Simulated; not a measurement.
# Cl7Mg2Cs3, r2SCAN: a self-consistent calculation at fixed positions

Program: an electronic-structure code (development build), plane waves with its own PAW datasets. The cell is disordered. It was generated, and needn't be a real material.

## Input

Lengths are in Å, energies in eV and positions fractional. Keys for the starting density, mixing and convergence are left out.

```yaml
crystal:
  lattice:
    - [6.505619, -0.536657, 0.117981]
    - [-0.490395, 7.196797, -1.593507]
    - [0.43191, 1.0606, 7.638674]
  atoms:
    - { symbol: Cl, position: [0.822116, 0.71288, 0.533749] }
    - { symbol: Cl, position: [0.341346, 0.714249, 0.59141] }
    - { symbol: Cl, position: [0.019801, 0.505941, 0.638726] }
    - { symbol: Cl, position: [0.633616, 0.317476, 0.622162] }
    - { symbol: Cl, position: [0.538593, 0.605874, 0.347751] }
    - { symbol: Mg, position: [0.624305, 0.95918, 0.754713] }
    - { symbol: Mg, position: [0.339982, 0.977668, 0.159673] }
    - { symbol: Cs, position: [0.150366, 0.0957, 0.602051] }
    - { symbol: Cs, position: [0.334941, 0.54617, 0.958943] }
    - { symbol: Cl, position: [0.977305, 0.677007, 0.245252] }
    - { symbol: Cl, position: [0.952217, 0.962479, 0.201934] }
    - { symbol: Cs, position: [0.768323, 0.286796, 0.10844] }
kpoints:
  mp_grid: { grid: [3, 3, 3], shift: [0.5, 0.5, 0.5] }
magnetization:
  spin_polarized: false
scf:
  occupations: { method: fermi_dirac }
  lower_state_search: "off"
hamiltonian:
  pseudopotentials: { kind: paw }
  xc: r2scan
basis:
  ecutwfc: 500
```

## Result

- Free energy: -28499.7529 eV per cell, -2374.9794 eV per atom (its zero depends on the PAW datasets)
- Energy extrapolated to zero smearing: -28499.5860 eV per cell
- Valence electrons: 96
- k-points at the start of the run: 14
- Spin: not polarised

Electrons near each atom are the smooth valence density's integral over a sphere (radii in Å: Cl 1.28, Mg 1.40, Cs 1.40). The spheres may overlap, only waves up to 11 Å⁻¹ are summed, and the values aren't ionic charges.

| Atom | Electrons |
|---|---|
| Cl 1 | 6.27 |
| Cl 2 | 6.26 |
| Cl 3 | 6.25 |
| Cl 4 | 6.17 |
| Cl 5 | 6.26 |
| Mg 6 | 8.61 |
| Mg 7 | 8.71 |
| Cs 8 | 6.71 |
| Cs 9 | 6.71 |
| Cl 10 | 6.37 |
| Cl 11 | 6.34 |
| Cs 12 | 6.72 |

Long-wave Fourier components of the smooth valence density, as its integral over the cell times exp(-iG·r), in electrons:

| h k l | d, Å | Re | Im |
|---|---|---|---|
| 0 0 1 | 7.687 | -9.73 | -0.47 |
| 0 1 0 | 7.283 | 1.66 | 12.3 |
| 1 0 0 | 6.447 | -2.62 | 2.41 |
| 0 1 -1 | 5.497 | 0.64 | -4.83 |
| 1 -1 0 | 5.219 | -7.32 | -2.94 |
| 0 1 1 | 5.100 | 11.2 | -9.54 |
| 1 0 1 | 5.067 | -5.09 | -11.0 |
| 1 0 -1 | 4.821 | -1.84 | 2.96 |
| 1 -1 1 | 4.521 | -21.1 | -2.35 |
| 1 1 0 | 4.512 | 3.02 | -2.12 |
| 1 -1 -1 | 4.140 | 6.63 | 10.8 |
| 1 1 -1 | 3.910 | 10.9 | 12.0 |
| 1 1 1 | 3.873 | -2.42 | -5.10 |
| 0 0 2 | 3.844 | -9.54 | -27.2 |

This state isn't known to be the ground state.
